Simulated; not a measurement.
# K2PtCl6, r2SCAN with spin-orbit coupling: a self-consistent calculation at fixed positions

Program: an electronic-structure code (development build), plane waves with its own PAW datasets. The cell is a known structure type with other elements put in, at an estimated volume. It was generated, and needn't be a real material.

## Input

Lengths are in Å, energies in eV and positions fractional. Keys for the starting density, mixing and convergence are left out.

```yaml
crystal:
  lattice:
    - [0.0, 4.994608, 4.994608]
    - [4.994608, 0.0, 4.994608]
    - [4.994608, 4.994608, 0.0]
  atoms:
    - { symbol: K, position: [0.25, 0.25, 0.25] }
    - { symbol: K, position: [0.75, 0.75, 0.75] }
    - { symbol: Pt, position: [0.0, 0.0, 0.0] }
    - { symbol: Cl, position: [0.756, 0.244, 0.244] }
    - { symbol: Cl, position: [0.244, 0.756, 0.244] }
    - { symbol: Cl, position: [0.244, 0.756, 0.756] }
    - { symbol: Cl, position: [0.756, 0.244, 0.756] }
    - { symbol: Cl, position: [0.244, 0.244, 0.756] }
    - { symbol: Cl, position: [0.756, 0.756, 0.244] }
kpoints:
  mp_grid: { grid: [3, 3, 3], shift: [0.0, 0.0, 0.0] }
magnetization:
  noncollinear: true
  spin_orbit: true
scf:
  occupations: { method: fermi_dirac }
hamiltonian:
  pseudopotentials: { kind: paw_fr }
  xc: r2scan
basis:
  ecutwfc: 500
```

## Result

- Free energy: -22107.6090 eV per cell, -2456.4010 eV per atom (its zero depends on the PAW datasets)
- Energy extrapolated to zero smearing: -22107.6089 eV per cell
- Valence electrons: 78
- k-points at the start of the run: 4
- Spin: spinor wavefunctions, with every site's spin moment under 0.01 μB

Electrons near each atom are the smooth valence density's integral over a sphere (radii in Å: K 1.40, Pt 1.40, Cl 1.28). The spheres may overlap, only waves up to 11 Å⁻¹ are summed, and the values aren't ionic charges.

| Atom | Electrons |
|---|---|
| K 1 | 7.78 |
| K 2 | 7.78 |
| Pt 3 | 16.76 |
| Cl 4 | 6.17 |
| Cl 5 | 6.17 |
| Cl 6 | 6.17 |
| Cl 7 | 6.17 |
| Cl 8 | 6.17 |
| Cl 9 | 6.17 |

Long-wave Fourier components of the smooth valence density, as its integral over the cell times exp(-iG·r), in electrons:

| h k l | d, Å | Re | Im |
|---|---|---|---|
| 0 0 1 | 5.767 | 16.6 | 0.00 |
| 0 1 0 | 5.767 | 16.6 | 0.00 |
| 1 0 0 | 5.767 | 16.6 | 0.00 |
| 1 1 1 | 5.767 | 16.6 | 0.00 |
| 0 1 1 | 4.995 | 11.6 | 0.00 |
| 1 0 1 | 4.995 | 11.6 | 0.00 |
| 1 1 0 | 4.995 | 11.6 | 0.00 |
| 0 1 -1 | 3.532 | 14.9 | 0.00 |
| 1 0 -1 | 3.532 | 14.9 | 0.00 |
| 1 1 2 | 3.532 | 14.9 | 0.00 |
| 1 2 1 | 3.532 | 14.9 | 0.00 |
| 1 -1 0 | 3.532 | 14.9 | 0.00 |
| 2 1 1 | 3.532 | 14.9 | 0.00 |
| 0 1 2 | 3.012 | 10.5 | 0.00 |

This state isn't known to be the ground state.
